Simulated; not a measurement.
# Cs2Gd2Mn2Se6, PBE: a self-consistent calculation at fixed positions

Program: an electronic-structure code (development build), plane waves with its own PAW datasets. The cell matches entry 4327364 of the Crystallography Open Database, at 0.991 times its volume per atom.

## Input

Lengths are in Å, energies in eV and positions fractional. Keys for the starting density, mixing and convergence are left out.

```yaml
crystal:
  lattice:
    - [4.221994, 0.0, 0.0]
    - [2.110997, -7.855371, 0.0]
    - [0.0, 0.0, -11.102483]
  atoms:
    - { symbol: Cs, position: [0.73992, 0.52016, 0.75] }
    - { symbol: Cs, position: [0.26008, 0.47984, 0.25] }
    - { symbol: Gd, position: [0.0, 0.0, 0.0] }
    - { symbol: Gd, position: [0.0, 0.0, 0.5] }
    - { symbol: Mn, position: [0.45994, 0.08012, 0.75] }
    - { symbol: Mn, position: [0.54006, 0.91988, 0.25] }
    - { symbol: Se, position: [0.38003, 0.23994, 0.94435] }
    - { symbol: Se, position: [0.61997, 0.76006, 0.44435] }
    - { symbol: Se, position: [0.61997, 0.76006, 0.05565] }
    - { symbol: Se, position: [0.38003, 0.23994, 0.55565] }
    - { symbol: Se, position: [0.0541, 0.8918, 0.75] }
    - { symbol: Se, position: [0.9459, 0.1082, 0.25] }
kpoints:
  mp_grid: { grid: [5, 3, 2], shift: [0.5, 0.5, 0.0] }
magnetization:
  spin_polarized: false
scf:
  occupations: { method: fermi_dirac }
  lower_state_search: "off"
hamiltonian:
  pseudopotentials: { kind: paw }
  xc: pbe
basis:
  ecutwfc: 420
```

## Result

- Free energy: -70616.2250 eV per cell, -5884.6854 eV per atom (its zero depends on the PAW datasets)
- Energy extrapolated to zero smearing: -70615.2551 eV per cell
- Valence electrons: 180
- k-points at the start of the run: 16
- Spin: not polarised

Electrons near each atom are the smooth valence density's integral over a sphere (radii in Å: Cs 1.40, Gd 1.40, Mn 1.40, Se 1.40). The spheres may overlap, only waves up to 11 Å⁻¹ are summed, and the values aren't ionic charges.

| Atom | Electrons |
|---|---|
| Cs 1 | 6.71 |
| Cs 2 | 6.71 |
| Gd 3 | 15.82 |
| Gd 4 | 15.82 |
| Mn 5 | 14.28 |
| Mn 6 | 14.28 |
| Se 7 | 15.03 |
| Se 8 | 15.03 |
| Se 9 | 15.03 |
| Se 10 | 15.03 |
| Se 11 | 15.05 |
| Se 12 | 15.05 |

Long-wave Fourier components of the smooth valence density, as its integral over the cell times exp(-iG·r), in electrons:

| h k l | d, Å | Re | Im |
|---|---|---|---|
| 0 1 0 | 7.855 | 69.7 | 0.00 |
| 0 1 1 | 6.413 | 13.1 | 0.00 |
| 0 1 -1 | 6.413 | -13.1 | 0.00 |
| 0 0 2 | 5.551 | 5.99 | 0.00 |
| 0 1 2 | 4.534 | -2.13 | 0.00 |
| 0 1 -2 | 4.534 | -2.13 | 0.00 |
| 1 0 0 | 4.077 | -11.3 | 0.00 |
| 1 1 0 | 4.077 | -11.3 | 0.00 |
| 0 2 0 | 3.928 | 2.04 | 0.00 |
| 1 0 1 | 3.827 | 17.0 | 0.00 |
| 1 0 -1 | 3.827 | -17.0 | 0.00 |
| 1 1 1 | 3.827 | -17.0 | 0.00 |
| 1 1 -1 | 3.827 | 17.0 | 0.00 |
| 0 2 1 | 3.703 | -0.30 | 0.00 |

This state isn't known to be the ground state.
